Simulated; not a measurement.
# Bi4Ta4As16, a composed functional: a self-consistent calculation at fixed positions

Program: an electronic-structure code (development build), plane waves with its own PAW datasets. The cell is disordered. It was generated, and needn't be a real material.

## Input

Lengths are in Å, energies in eV and positions fractional. Keys for the starting density, mixing and convergence are left out.

```yaml
crystal:
  lattice:
    - [9.181224, 1.712342, 0.578707]
    - [-0.467256, 7.736081, -0.38049]
    - [1.669443, 1.243614, 8.119795]
  atoms:
    - { symbol: Bi, position: [0.387501, 0.575178, 0.695852] }
    - { symbol: Bi, position: [0.365652, 0.181855, 0.766431] }
    - { symbol: Bi, position: [0.710114, 0.104828, 0.699645] }
    - { symbol: Bi, position: [0.376958, 0.930626, 0.497424] }
    - { symbol: Ta, position: [0.580523, 0.251386, 0.392193] }
    - { symbol: Ta, position: [0.553159, 0.793577, 0.943533] }
    - { symbol: Ta, position: [0.026647, 0.669005, 0.188529] }
    - { symbol: Ta, position: [0.94979, 0.067952, 0.909432] }
    - { symbol: As, position: [0.088646, 0.411603, 0.805903] }
    - { symbol: As, position: [0.241297, 0.858021, 0.902947] }
    - { symbol: As, position: [0.196744, 0.250215, 0.104769] }
    - { symbol: As, position: [0.242217, 0.637414, 0.430195] }
    - { symbol: As, position: [0.266449, 0.91805, 0.208217] }
    - { symbol: As, position: [0.001904, 0.799823, 0.645739] }
    - { symbol: As, position: [0.548024, 0.639158, 0.311528] }
    - { symbol: As, position: [0.826723, 0.570096, 0.987902] }
    - { symbol: As, position: [0.787221, 0.831745, 0.473234] }
    - { symbol: As, position: [0.483834, 0.141448, 0.103218] }
    - { symbol: As, position: [0.704867, 0.914964, 0.188124] }
    - { symbol: As, position: [0.897668, 0.306836, 0.194669] }
    - { symbol: As, position: [0.066424, 0.377554, 0.450092] }
    - { symbol: As, position: [0.350593, 0.515981, 0.125697] }
    - { symbol: As, position: [0.825286, 0.540301, 0.666486] }
    - { symbol: As, position: [0.588683, 0.406628, 0.883977] }
kpoints:
  mp_grid: { grid: [2, 3, 3], shift: [0.0, 0.0, 0.0] }
magnetization:
  spin_polarized: false
scf:
  occupations: { method: cold, width: 0.0255 }
  lower_state_search: "off"
hamiltonian:
  pseudopotentials: { kind: paw }
  xc: { exchange: { rpbe: 0.89, rpw86: 0.11 }, correlation: pbesol }
basis:
  ecutwfc: 420
```

## Result

- Free energy: -167529.4853 eV per cell, -6980.3952 eV per atom (its zero depends on the PAW datasets)
- Energy extrapolated to zero smearing: -167529.4861 eV per cell
- Valence electrons: 352
- k-points at the start of the run: 10
- Spin: not polarised

Electrons near each atom are the smooth valence density's integral over a sphere (radii in Å: Bi 1.40, Ta 1.40, As 1.40). The spheres may overlap, only waves up to 11 Å⁻¹ are summed, and the values aren't ionic charges.

| Atom | Electrons |
|---|---|
| Bi 1 | 12.84 |
| Bi 2 | 12.90 |
| Bi 3 | 12.85 |
| Bi 4 | 12.87 |
| Ta 5 | 10.75 |
| Ta 6 | 10.78 |
| Ta 7 | 10.70 |
| Ta 8 | 10.69 |
| As 9 | 13.85 |
| As 10 | 13.96 |
| As 11 | 13.94 |
| As 12 | 14.03 |
| As 13 | 13.95 |
| As 14 | 13.83 |
| As 15 | 13.89 |
| As 16 | 13.87 |
| As 17 | 13.87 |
| As 18 | 13.95 |
| As 19 | 13.90 |
| As 20 | 13.86 |
| As 21 | 13.77 |
| As 22 | 13.94 |
| As 23 | 13.88 |
| As 24 | 14.02 |

Long-wave Fourier components of the smooth valence density, as its integral over the cell times exp(-iG·r), in electrons:

| h k l | d, Å | Re | Im |
|---|---|---|---|
| 1 0 0 | 8.932 | -11.9 | -13.4 |
| 0 0 1 | 8.028 | 21.1 | -6.54 |
| 0 1 0 | 7.691 | -19.3 | 16.0 |
| 1 0 1 | 7.004 | -16.4 | 5.10 |
| 1 1 0 | 6.139 | -18.7 | 3.42 |
| 0 1 1 | 5.719 | 8.56 | -31.4 |
| 1 -1 0 | 5.560 | -19.4 | 1.05 |
| 1 1 1 | 5.544 | -8.36 | -13.5 |
| 0 1 -1 | 5.401 | -3.85 | -17.6 |
| 1 0 -1 | 5.291 | 0.50 | -16.6 |
| 1 -1 1 | 4.877 | 38.0 | -5.98 |
| 2 0 0 | 4.466 | -8.86 | 14.9 |
| 2 0 1 | 4.458 | -8.03 | 3.51 |
| 1 1 -1 | 4.403 | 7.45 | -28.9 |

This state isn't known to be the ground state.
